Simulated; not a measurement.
# Ag4S6Ge2, r2SCAN: a self-consistent calculation at fixed positions

Program: an electronic-structure code (development build), plane waves with its own PAW datasets. The cell is a crystal's, with a point defect. It was generated, and needn't be a real material.

## Input

Lengths are in Å, energies in eV and positions fractional. Keys for the starting density, mixing and convergence are left out.

```yaml
crystal:
  lattice:
    - [5.970124, 3.616743, -0.013025]
    - [5.991146, -3.651757, 0.018095]
    - [-0.002727, 0.027889, -6.477101]
  atoms:
    - { symbol: Ag, position: [0.996739, 0.296271, 0.032398] }
    - { symbol: Ag, position: [0.989201, 0.693963, 0.523442] }
    - { symbol: Ag, position: [0.675923, 0.004958, 0.033118] }
    - { symbol: Ag, position: [0.334164, 0.977098, 0.504063] }
    - { symbol: S, position: [0.326023, 0.675886, 0.715862] }
    - { symbol: S, position: [0.691723, 0.309803, 0.192227] }
    - { symbol: S, position: [0.93651, 0.341787, 0.610159] }
    - { symbol: S, position: [0.047556, 0.673894, 0.091921] }
    - { symbol: Ge, position: [0.702727, 0.039489, 0.602259] }
    - { symbol: S, position: [0.333023, 0.947453, 0.09567] }
    - { symbol: S, position: [0.421117, 0.595969, 0.038642] }
    - { symbol: Ge, position: [0.566177, 0.424651, 0.539898] }
kpoints:
  mp_grid: { grid: [3, 3, 3], shift: [0.5, 0.5, 0.0] }
magnetization:
  spin_polarized: false
scf:
  occupations: { method: fermi_dirac }
  lower_state_search: "off"
hamiltonian:
  pseudopotentials: { kind: paw }
  xc: r2scan
basis:
  ecutwfc: 500
```

## Result

- Free energy: -44451.5633 eV per cell, -3704.2969 eV per atom (its zero depends on the PAW datasets)
- Energy extrapolated to zero smearing: -44451.4549 eV per cell
- Valence electrons: 140
- k-points at the start of the run: 14
- Spin: not polarised

Electrons near each atom are the smooth valence density's integral over a sphere (radii in Å: Ag 1.40, S 1.32, Ge 1.40). The spheres may overlap, only waves up to 11 Å⁻¹ are summed, and the values aren't ionic charges.

| Atom | Electrons |
|---|---|
| Ag 1 | 18.02 |
| Ag 2 | 18.00 |
| Ag 3 | 18.01 |
| Ag 4 | 17.89 |
| S 5 | 5.54 |
| S 6 | 5.47 |
| S 7 | 5.20 |
| S 8 | 5.14 |
| Ge 9 | 12.80 |
| S 10 | 5.26 |
| S 11 | 5.32 |
| Ge 12 | 13.18 |

Long-wave Fourier components of the smooth valence density, as the integral over the cell of the density times exp(-iG·r), in electrons:

| h k l | d, Å | Re | Im |
|---|---|---|---|
| 0 0 1 | 6.477 | -12.9 | 3.29 |
| 0 1 0 | 6.228 | 15.9 | -2.82 |
| 1 0 0 | 6.195 | 1.46 | 13.3 |
| 1 1 0 | 5.981 | -1.46 | 6.54 |
| 0 1 -1 | 4.507 | 5.69 | -16.7 |
| 1 0 1 | 4.492 | 7.21 | 5.64 |
| 0 1 1 | 4.472 | -2.20 | -18.3 |
| 1 0 -1 | 4.462 | 10.6 | 10.5 |
| 1 1 -1 | 4.396 | 1.09 | -10.6 |
| 1 1 1 | 4.392 | -11.7 | -4.36 |
| 1 -1 0 | 3.634 | -33.6 | 2.61 |
| 1 2 0 | 3.504 | -46.9 | 0.77 |
| 2 1 0 | 3.487 | -53.3 | 0.19 |
| 0 0 2 | 3.239 | 62.2 | -42.3 |

This state isn't known to be the ground state.
